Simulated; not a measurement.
# W4Se8, PBE: a self-consistent calculation at fixed positions

Program: an electronic-structure code (development build), plane waves with its own PAW datasets. The cell is a known structure type with other elements put in, then strained and with its atoms displaced. It was generated, and needn't be a real material.

## Input

Lengths are in Å, energies in eV and positions fractional. Keys for the starting density, mixing and convergence are left out.

```yaml
crystal:
  lattice:
    - [5.952672, 0.005026, -0.032106]
    - [0.002797, 3.186488, 0.058664]
    - [-0.071909, 0.236098, 12.867723]
  atoms:
    - { symbol: W, position: [0.573774, 0.993555, 0.987419] }
    - { symbol: W, position: [0.471793, 0.524347, 0.469033] }
    - { symbol: W, position: [0.903508, 0.491181, 0.995241] }
    - { symbol: W, position: [0.125988, 0.959749, 0.497358] }
    - { symbol: Se, position: [0.323831, 0.514348, 0.102782] }
    - { symbol: Se, position: [0.691978, 0.088493, 0.588472] }
    - { symbol: Se, position: [0.349477, 0.979524, 0.352113] }
    - { symbol: Se, position: [0.654422, 0.518611, 0.843833] }
    - { symbol: Se, position: [0.875661, 0.511397, 0.391258] }
    - { symbol: Se, position: [0.122434, 0.031334, 0.895803] }
    - { symbol: Se, position: [0.80121, 0.931435, 0.139253] }
    - { symbol: Se, position: [0.193746, 0.467199, 0.64959] }
kpoints:
  mp_grid: { grid: [3, 6, 2], shift: [0.0, 0.0, 0.0] }
magnetization:
  spin_polarized: false
scf:
  occupations: { method: fermi_dirac }
  lower_state_search: "off"
hamiltonian:
  pseudopotentials: { kind: paw }
  xc: pbe
basis:
  ecutwfc: 420
```

## Result

- Free energy: -85292.7464 eV per cell, -7107.7289 eV per atom (its zero depends on the PAW datasets)
- Energy extrapolated to zero smearing: -85292.7008 eV per cell
- Valence electrons: 184
- k-points at the start of the run: 20
- Spin: not polarised

Electrons near each atom are the smooth valence density's integral over a sphere (radii in Å: W 1.40, Se 1.40). The spheres may overlap, only waves up to 11 Å⁻¹ are summed, and the values aren't ionic charges.

| Atom | Electrons |
|---|---|
| W 1 | 12.90 |
| W 2 | 13.09 |
| W 3 | 13.02 |
| W 4 | 12.86 |
| Se 5 | 15.03 |
| Se 6 | 15.13 |
| Se 7 | 15.80 |
| Se 8 | 15.32 |
| Se 9 | 15.20 |
| Se 10 | 15.28 |
| Se 11 | 15.35 |
| Se 12 | 15.07 |

Long-wave Fourier components of the smooth valence density, as its integral over the cell times exp(-iG·r), in electrons:

| h k l | d, Å | Re | Im |
|---|---|---|---|
| 0 0 1 | 12.861 | -0.16 | -1.77 |
| 0 0 2 | 6.430 | 47.2 | 8.02 |
| 1 0 0 | 5.952 | -2.16 | 2.54 |
| 1 0 -1 | 5.425 | 3.49 | 11.4 |
| 1 0 1 | 5.379 | 0.87 | 17.3 |
| 1 0 -2 | 4.392 | 0.66 | 2.48 |
| 1 0 2 | 4.344 | 0.82 | 4.56 |
| 0 0 3 | 4.287 | -0.59 | -5.71 |
| 1 0 -3 | 3.497 | 7.99 | -15.9 |
| 1 0 3 | 3.461 | -1.14 | -6.12 |
| 0 0 4 | 3.215 | -45.3 | 1.09 |
| 0 1 0 | 3.185 | -2.79 | 1.90 |
| 0 1 1 | 3.118 | 11.8 | -3.05 |
| 0 1 -1 | 3.065 | -10.6 | 11.8 |

This state isn't known to be the ground state.
